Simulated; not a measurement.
# Ge2Cr2Se2, PBEsol +U: a self-consistent calculation at fixed positions

Program: an electronic-structure code (development build), plane waves with its own PAW datasets. The cell is a known structure type with other elements put in, at an estimated volume. It was generated, and needn't be a real material.

## Input

Lengths are in Å, energies in eV and positions fractional. Keys for the starting density, mixing and convergence are left out.

```yaml
crystal:
  lattice:
    - [3.582107, 0.0, 0.0]
    - [0.0, 3.582107, 0.0]
    - [0.0, 0.0, 7.938187]
  atoms:
    - { symbol: Ge, position: [0.0, 0.0, 0.0] }
    - { symbol: Ge, position: [0.5, 0.5, 0.0] }
    - { symbol: Cr, position: [0.0, 0.5, 0.277] }
    - { symbol: Cr, position: [0.5, 0.0, 0.723] }
    - { symbol: Se, position: [0.0, 0.5, 0.622] }
    - { symbol: Se, position: [0.5, 0.0, 0.378] }
kpoints:
  mp_grid: { grid: [5, 5, 3], shift: [0.5, 0.5, 0.0] }
magnetization:
  spin_polarized: true
  magnetic_field: 2.23
scf:
  occupations: { method: fermi_dirac, width: 0.0843 }
hamiltonian:
  pseudopotentials: { kind: paw }
  xc: pbesol
  hubbard:
    projectors: all-electron-ortho-atomic
    sites: [{ species: Cr, l: d, u_eff: 1.53 }]
basis:
  ecutwfc: 420
```

## Result

- Free energy: -26051.7557 eV per cell, -4341.9593 eV per atom (its zero depends on the PAW datasets)
- Energy extrapolated to zero smearing: -26051.7201 eV per cell
- Valence electrons: 88
- k-points at the start of the run: 12
- Spin: collinear
- Total spin moment of the cell: about 6.2 μB

Electrons near each atom are the smooth valence density's integral over a sphere (radii in Å: Ge 1.40, Cr 1.40, Se 1.40). The spheres may overlap, only waves up to 11 Å⁻¹ are summed, and the values aren't ionic charges. The spin moments are the program's own, from other spheres that don't overlap.

| Atom | Electrons | Spin moment, μB |
|---|---|---|
| Ge 1 | 13.14 | -0.10 |
| Ge 2 | 13.14 | -0.10 |
| Cr 3 | 13.12 | 3.29 |
| Cr 4 | 13.12 | 3.29 |
| Se 5 | 15.07 | -0.25 |
| Se 6 | 15.07 | -0.25 |

Long-wave Fourier components of the smooth valence density, as its integral over the cell times exp(-iG·r), in electrons:

| h k l | d, Å | Re | Im |
|---|---|---|---|
| 0 0 1 | 7.938 | 0.18 | 0.00 |
| 0 0 2 | 3.969 | 2.49 | 0.00 |
| 0 1 1 | 3.265 | 0.00 | 3.59 |
| 0 1 -1 | 3.265 | 0.00 | -3.59 |
| 1 0 1 | 3.265 | 0.00 | -3.59 |
| 1 0 -1 | 3.265 | 0.00 | 3.59 |
| 0 1 2 | 2.659 | 0.00 | 14.3 |
| 0 1 -2 | 2.659 | 0.00 | -14.3 |
| 1 0 2 | 2.659 | 0.00 | -14.3 |
| 1 0 -2 | 2.659 | 0.00 | 14.3 |
| 0 0 3 | 2.646 | 39.5 | 0.00 |
| 1 1 0 | 2.533 | -18.4 | 0.00 |
| 1 -1 0 | 2.533 | -18.4 | 0.00 |
| 1 1 1 | 2.413 | 32.8 | 0.00 |

This state isn't known to be the ground state.
